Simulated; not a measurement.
# LaRh3, HSE06: a self-consistent calculation at fixed positions

Program: an electronic-structure code (development build), plane waves with its own PAW datasets. The cell is a known structure type with other elements put in, then strained and with its atoms displaced. It was generated, and needn't be a real material.

## Input

Lengths are in Å, energies in eV and positions fractional. Keys for the starting density, mixing and convergence are left out.

```yaml
crystal:
  lattice:
    - [4.082399, 0.078033, 0.173229]
    - [0.078033, 4.368725, -0.016779]
    - [0.173229, -0.016779, 4.109132]
  atoms:
    - { symbol: La, position: [0.007904, 0.98486, 0.023867] }
    - { symbol: Rh, position: [0.020444, 0.476881, 0.494708], spin: 1.0 }
    - { symbol: Rh, position: [0.514513, 0.993602, 0.495209], spin: 1.0 }
    - { symbol: Rh, position: [0.521471, 0.520292, 0.969833], spin: 1.0 }
kpoints:
  mp_grid: { grid: [5, 4, 5], shift: [0, 0, 0] }
magnetization:
  spin_polarized: true
scf:
  occupations: { method: cold, width: 0.0583 }
hamiltonian:
  pseudopotentials: { kind: paw }
  xc: hse06
basis:
  ecutwfc: 420
```

## Result

- Free energy: -25470.0250 eV per cell, -6367.5062 eV per atom (its zero depends on the PAW datasets)
- Energy extrapolated to zero smearing: -25470.0250 eV per cell
- Valence electrons: 62
- k-points at the start of the run: 51
- Spin: collinear
- Total spin moment of the cell: about 0.2 μB

Electrons near each atom are the smooth valence density's integral over a sphere (radii in Å: La 1.40, Rh 1.40). The spheres may overlap, only waves up to 11 Å⁻¹ are summed, and the values aren't ionic charges. The spin moments are the program's own, from other spheres that don't overlap.

| Atom | Electrons | Spin moment, μB |
|---|---|---|
| La 1 | 8.44 | -0.01 |
| Rh 2 | 16.20 | 0.05 |
| Rh 3 | 16.27 | 0.08 |
| Rh 4 | 16.21 | 0.05 |

Long-wave Fourier components of the smooth valence density, as its integral over the cell times exp(-iG·r), in electrons:

| h k l | d, Å | Re | Im |
|---|---|---|---|
| 0 1 0 | 4.366 | -6.78 | 0.94 |
| 0 0 1 | 4.098 | -7.32 | 0.71 |
| 1 0 0 | 4.069 | -6.97 | 0.98 |
| 1 1 0 | 3.034 | -7.13 | -2.26 |
| 1 0 1 | 3.018 | -6.76 | -1.03 |
| 0 1 -1 | 3.003 | -6.40 | 5.45 |
| 0 1 1 | 2.973 | -6.86 | 0.27 |
| 1 -1 0 | 2.923 | -6.25 | 3.61 |
| 1 0 -1 | 2.772 | -6.00 | 3.93 |
| 1 1 1 | 2.506 | 29.7 | -0.68 |
| 1 -1 1 | 2.460 | 28.5 | -2.15 |
| 1 1 -1 | 2.376 | 26.8 | -4.07 |
| 1 -1 -1 | 2.307 | 26.0 | -5.37 |
| 0 2 0 | 2.183 | 24.0 | 1.23 |

This state isn't known to be the ground state.
